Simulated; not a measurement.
# Cs2PbCl6, PBEsol: a self-consistent calculation at fixed positions

Program: an electronic-structure code (development build), plane waves with its own PAW datasets. The cell is a known structure type with other elements put in, then strained and with its atoms displaced. It was generated, and needn't be a real material.

## Input

Lengths are in Å, energies in eV and positions fractional. Keys for the starting density, mixing and convergence are left out.

```yaml
crystal:
  lattice:
    - [0.048623, 5.235837, 5.169002]
    - [5.281405, -0.078193, 5.295817]
    - [5.270367, 5.351614, -0.067155]
  atoms:
    - { symbol: Cs, position: [0.252724, 0.255301, 0.293387] }
    - { symbol: Cs, position: [0.714452, 0.772958, 0.722439] }
    - { symbol: Pb, position: [0.008781, 0.009435, 0.014406] }
    - { symbol: Cl, position: [0.716405, 0.299304, 0.219152] }
    - { symbol: Cl, position: [0.27998, 0.745368, 0.227236] }
    - { symbol: Cl, position: [0.264906, 0.747067, 0.777234] }
    - { symbol: Cl, position: [0.744885, 0.2505, 0.770559] }
    - { symbol: Cl, position: [0.199155, 0.219797, 0.788972] }
    - { symbol: Cl, position: [0.746376, 0.797808, 0.261581] }
kpoints:
  mp_grid: { grid: [3, 3, 3], shift: [0.5, 0.5, 0.5] }
magnetization:
  spin_polarized: false
scf:
  occupations: { method: fermi_dirac }
  lower_state_search: "off"
hamiltonian:
  pseudopotentials: { kind: paw }
  xc: pbesol
basis:
  ecutwfc: 420
```

## Result

- Free energy: -29301.9745 eV per cell, -3255.7749 eV per atom (its zero depends on the PAW datasets)
- Energy extrapolated to zero smearing: -29301.9742 eV per cell
- Valence electrons: 74
- k-points at the start of the run: 14
- Spin: not polarised

Electrons near each atom are the smooth valence density's integral over a sphere (radii in Å: Cs 1.40, Pb 1.40, Cl 1.28). The spheres may overlap, only waves up to 11 Å⁻¹ are summed, and the values aren't ionic charges.

| Atom | Electrons |
|---|---|
| Cs 1 | 6.68 |
| Cs 2 | 6.69 |
| Pb 3 | 12.19 |
| Cl 4 | 6.16 |
| Cl 5 | 6.16 |
| Cl 6 | 6.17 |
| Cl 7 | 6.15 |
| Cl 8 | 6.40 |
| Cl 9 | 6.16 |

Long-wave Fourier components of the smooth valence density, as the integral over the cell of the density times exp(-iG·r), in electrons:

| h k l | d, Å | Re | Im |
|---|---|---|---|
| 0 1 0 | 6.183 | 13.0 | -0.61 |
| 0 0 1 | 6.165 | 13.4 | -1.00 |
| 1 1 1 | 6.063 | 21.1 | -2.67 |
| 1 0 0 | 5.988 | 8.44 | -0.36 |
| 1 0 1 | 5.330 | 9.96 | -0.50 |
| 1 1 0 | 5.263 | 11.1 | -4.32 |
| 0 1 1 | 5.251 | 9.72 | -0.58 |
| 0 1 -1 | 3.816 | 8.26 | -2.36 |
| 1 1 2 | 3.755 | 7.22 | -4.03 |
| 1 2 1 | 3.739 | 9.52 | -1.03 |
| 1 -1 0 | 3.727 | 8.32 | 2.67 |
| 1 0 -1 | 3.696 | 8.60 | -2.38 |
| 2 1 1 | 3.678 | 7.96 | -1.69 |
| 1 0 2 | 3.242 | 14.2 | -1.50 |

This state isn't known to be the ground state.
